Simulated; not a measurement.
# SeTb, r2SCAN +U with spin-orbit coupling: a self-consistent calculation at fixed positions

Program: an electronic-structure code (development build), plane waves with its own PAW datasets. The cell is a known structure type with other elements put in, at an estimated volume. It was generated, and needn't be a real material.

## Input

Lengths are in Å, energies in eV and positions fractional. Keys for the starting density, mixing and convergence are left out.

```yaml
crystal:
  lattice:
    - [0.0, 2.89863, 2.89863]
    - [2.89863, 0.0, 2.89863]
    - [2.89863, 2.89863, 0.0]
  atoms:
    - { symbol: Se, position: [0.5, 0.5, 0.5] }
    - { symbol: Tb, position: [0.0, 0.0, 0.0], spin: 6, spin_axis: [0.70711, 0.70711, 0.0] }
kpoints:
  mp_grid: { grid: [5, 5, 5], shift: [0.0, 0.0, 0.0] }
magnetization:
  noncollinear: true
  spin_orbit: true
scf:
  occupations: { method: fermi_dirac }
hamiltonian:
  pseudopotentials: { kind: paw_fr }
  xc: r2scan
  hubbard:
    projectors: all-electron-ortho-atomic
    sites: [{ species: Tb, l: f, u: 6.84, j: 0.45 }]
basis:
  ecutwfc: 500
```

## Result

- Free energy: -15415.9011 eV per cell, -7707.9506 eV per atom (its zero depends on the PAW datasets)
- Energy extrapolated to zero smearing: -15415.8858 eV per cell
- Valence electrons: 35
- k-points at the start of the run: 27
- Spin: spinor wavefunctions
- Total spin moment of the cell: about (4.3, 4.3, 0.0) μB

Electrons near each atom are the smooth valence density's integral over a sphere (radii in Å: Se 1.40, Tb 1.40). The spheres may overlap, only waves up to 11 Å⁻¹ are summed, and the values aren't ionic charges. The spin moments are the program's own, under a smooth weight round each atom that overlaps its neighbours', so an atom can show some of a neighbour's spin and they needn't add up to the total.

| Atom | Electrons | Spin moment (x, y, z), μB |
|---|---|---|
| Se 1 | 15.24 | -0.01, -0.01, 0.00 |
| Tb 2 | 16.67 | 4.12, 4.12, 0.00 |

Eigenvalues of the Hubbard occupation matrices (spin and orbital together):

- Tb 2 4f: 0.00 0.00 0.00 0.01 0.01 0.01 0.99 0.99 0.99 0.99 1.00 1.00 1.00 1.00

Long-wave Fourier components of the smooth valence density, as its integral over the cell times exp(-iG·r), in electrons:

| h k l | d, Å | Re | Im |
|---|---|---|---|
| 0 1 0 | 3.347 | 0.71 | 0.00 |
| 1 0 0 | 3.347 | 0.71 | 0.00 |
| 0 0 1 | 3.347 | 0.71 | 0.00 |
| 1 1 1 | 3.347 | 0.71 | 0.00 |
| 0 1 1 | 2.899 | 21.8 | 0.00 |
| 1 0 1 | 2.899 | 21.8 | 0.00 |
| 1 1 0 | 2.899 | 21.8 | 0.00 |
| 0 1 -1 | 2.050 | 15.8 | 0.00 |
| 1 0 -1 | 2.050 | 15.8 | 0.00 |
| 1 1 2 | 2.050 | 15.8 | 0.00 |
| 1 2 1 | 2.050 | 15.8 | 0.00 |
| 1 -1 0 | 2.050 | 15.8 | 0.00 |
| 2 1 1 | 2.050 | 15.8 | 0.00 |
| 0 1 2 | 1.748 | -0.49 | 0.00 |

This state isn't known to be the ground state. An open f shell has many self-consistent states, and a run often ends in a higher one.
